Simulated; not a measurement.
# V2F4, r2SCAN0: a self-consistent calculation at fixed positions

Program: an electronic-structure code (development build), plane waves with its own PAW datasets. The cell is a known structure type with other elements put in, at an estimated volume. It was generated, and needn't be a real material.

## Input

Lengths are in Å, energies in eV and positions fractional. Keys for the starting density, mixing and convergence are left out.

```yaml
crystal:
  lattice:
    - [4.84847086, 0.0, 0.0]
    - [0.0, 4.84847086, 0.0]
    - [0.0, 0.0, 3.28346505]
  atoms:
    - { symbol: V, position: [0.0, 0.0, 0.0], spin: 2.0 }
    - { symbol: V, position: [0.5, 0.5, 0.5], spin: 2.0 }
    - { symbol: F, position: [0.306, 0.306, 0.0] }
    - { symbol: F, position: [0.194, 0.806, 0.5] }
    - { symbol: F, position: [0.694, 0.694, 0.0] }
    - { symbol: F, position: [0.806, 0.194, 0.5] }
kpoints:
  mp_grid: { grid: [2, 2, 3], shift: [0, 0, 0] }
magnetization:
  spin_polarized: true
scf:
  occupations: { method: fermi_dirac, width: 0.0438 }
hamiltonian:
  pseudopotentials: { kind: paw }
  xc: r2scan0
basis:
  ecutwfc: 500
```

## Result

The hybrid ran on the mesh above. Its free energy and density were then corrected to a 4×4×6 mesh, by adding the change that an r2SCAN run showed between the two meshes.

- Free energy: -9076.8718 eV per cell, -1512.8120 eV per atom (its zero depends on the PAW datasets)
- Valence electrons: 54
- k-points at the start of the run: 6
- Spin: collinear
- Total spin moment of the cell: about 6.0 μB

Electrons near each atom are the smooth valence density's integral over a sphere (radii in Å: V 1.40, F 0.96). The spheres may overlap, only waves up to 11 Å⁻¹ are summed, and the values aren't ionic charges. The spin moments are the program's own, from other spheres that don't overlap.

| Atom | Electrons | Spin moment, μB |
|---|---|---|
| V 1 | 12.08 | 2.33 |
| V 2 | 12.08 | 2.33 |
| F 3 | 6.80 | 0.03 |
| F 4 | 6.80 | 0.03 |
| F 5 | 6.80 | 0.03 |
| F 6 | 6.80 | 0.03 |

Long-wave Fourier components of the smooth valence density, as its integral over the cell times exp(-iG·r), in electrons:

| h k l | d, Å | Re | Im |
|---|---|---|---|
| 1 1 0 | 3.428 | 20.8 | 0.00 |
| 1 -1 0 | 3.428 | 20.8 | 0.00 |
| 0 1 1 | 2.719 | 8.45 | 0.00 |
| 0 1 -1 | 2.719 | 8.45 | 0.00 |
| 1 0 1 | 2.719 | 8.45 | 0.00 |
| 1 0 -1 | 2.719 | 8.45 | 0.00 |
| 0 2 0 | 2.424 | -0.36 | 0.00 |
| 2 0 0 | 2.424 | -0.36 | 0.00 |
| 1 1 1 | 2.371 | -16.7 | 0.00 |
| 1 1 -1 | 2.371 | -16.7 | 0.00 |
| 1 -1 1 | 2.371 | 16.7 | 0.00 |
| 1 -1 -1 | 2.371 | 16.7 | 0.00 |
| 1 2 0 | 2.168 | 10.6 | 0.00 |
| 1 -2 0 | 2.168 | -10.6 | 0.00 |

This state isn't known to be the ground state. A hybrid can settle in a wrong state on a partly filled d or f shell, so these values are doubtful.
